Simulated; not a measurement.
# Cs2Cl6Pb, r2SCAN0: a self-consistent calculation at fixed positions

Program: an electronic-structure code (development build), plane waves with its own PAW datasets. The cell is a known structure type with other elements put in, then strained and with its atoms displaced. It was generated, and needn't be a real material.

## Input

Lengths are in Å, energies in eV and positions fractional. Keys for the starting density, mixing and convergence are left out.

```yaml
crystal:
  lattice:
    - [-0.069116, 5.198824, 5.205878]
    - [5.036971, -0.037883, 5.174645]
    - [5.059071, 5.189691, -0.059983]
  atoms:
    - { symbol: Cs, position: [0.276089, 0.210433, 0.277134] }
    - { symbol: Cs, position: [0.740349, 0.73677, 0.768109] }
    - { symbol: Cl, position: [0.755615, 0.246049, 0.221496] }
    - { symbol: Cl, position: [0.262664, 0.753377, 0.193663] }
    - { symbol: Cl, position: [0.199077, 0.763535, 0.764368] }
    - { symbol: Cl, position: [0.792199, 0.18618, 0.786198] }
    - { symbol: Cl, position: [0.237935, 0.196296, 0.762345] }
    - { symbol: Cl, position: [0.754421, 0.804327, 0.218969] }
    - { symbol: Pb, position: [0.017586, 0.9622, 0.997169] }
kpoints:
  mp_grid: { grid: [2, 2, 2], shift: [0, 0, 0] }
magnetization:
  spin_polarized: false
scf:
  occupations: { method: fermi_dirac }
hamiltonian:
  pseudopotentials: { kind: paw }
  xc: r2scan0
basis:
  ecutwfc: 500
```

## Result

The hybrid ran on the mesh above. Its free energy and density were then corrected to a 3×3×3 mesh, by adding the change that an r2SCAN run showed between the two meshes.

- Free energy: -29802.4656 eV per cell, -3311.3851 eV per atom (its zero depends on the PAW datasets)
- Valence electrons: 74
- k-points at the start of the run: 8
- Spin: not polarised

Electrons near each atom are the smooth valence density's integral over a sphere (radii in Å: Cs 1.40, Cl 1.28, Pb 1.40). The spheres may overlap, only waves up to 11 Å⁻¹ are summed, and the values aren't ionic charges.

| Atom | Electrons |
|---|---|
| Cs 1 | 6.69 |
| Cs 2 | 6.69 |
| Cl 3 | 6.25 |
| Cl 4 | 6.33 |
| Cl 5 | 6.42 |
| Cl 6 | 6.39 |
| Cl 7 | 6.32 |
| Cl 8 | 6.40 |
| Pb 9 | 12.59 |

Long-wave Fourier components of the smooth valence density, as the integral over the cell of the density times exp(-iG·r), in electrons:

| h k l | d, Å | Re | Im |
|---|---|---|---|
| 1 0 0 | 6.014 | 13.7 | -0.94 |
| 0 0 1 | 5.998 | 17.7 | 0.65 |
| 0 1 0 | 5.964 | 19.2 | 3.10 |
| 1 1 1 | 5.906 | 17.1 | 1.97 |
| 1 1 0 | 5.220 | 10.8 | 1.22 |
| 1 0 1 | 5.213 | 11.1 | 5.43 |
| 0 1 1 | 5.082 | 9.27 | 5.69 |
| 0 1 -1 | 3.699 | 9.82 | 3.29 |
| 2 1 1 | 3.678 | 8.36 | 2.13 |
| 1 0 -1 | 3.674 | 8.23 | -2.94 |
| 1 -1 0 | 3.656 | 8.22 | -3.04 |
| 1 1 2 | 3.622 | 8.92 | -1.62 |
| 1 2 1 | 3.609 | 8.63 | 5.04 |
| 1 1 -1 | 3.157 | 8.79 | 0.98 |

This state isn't known to be the ground state.
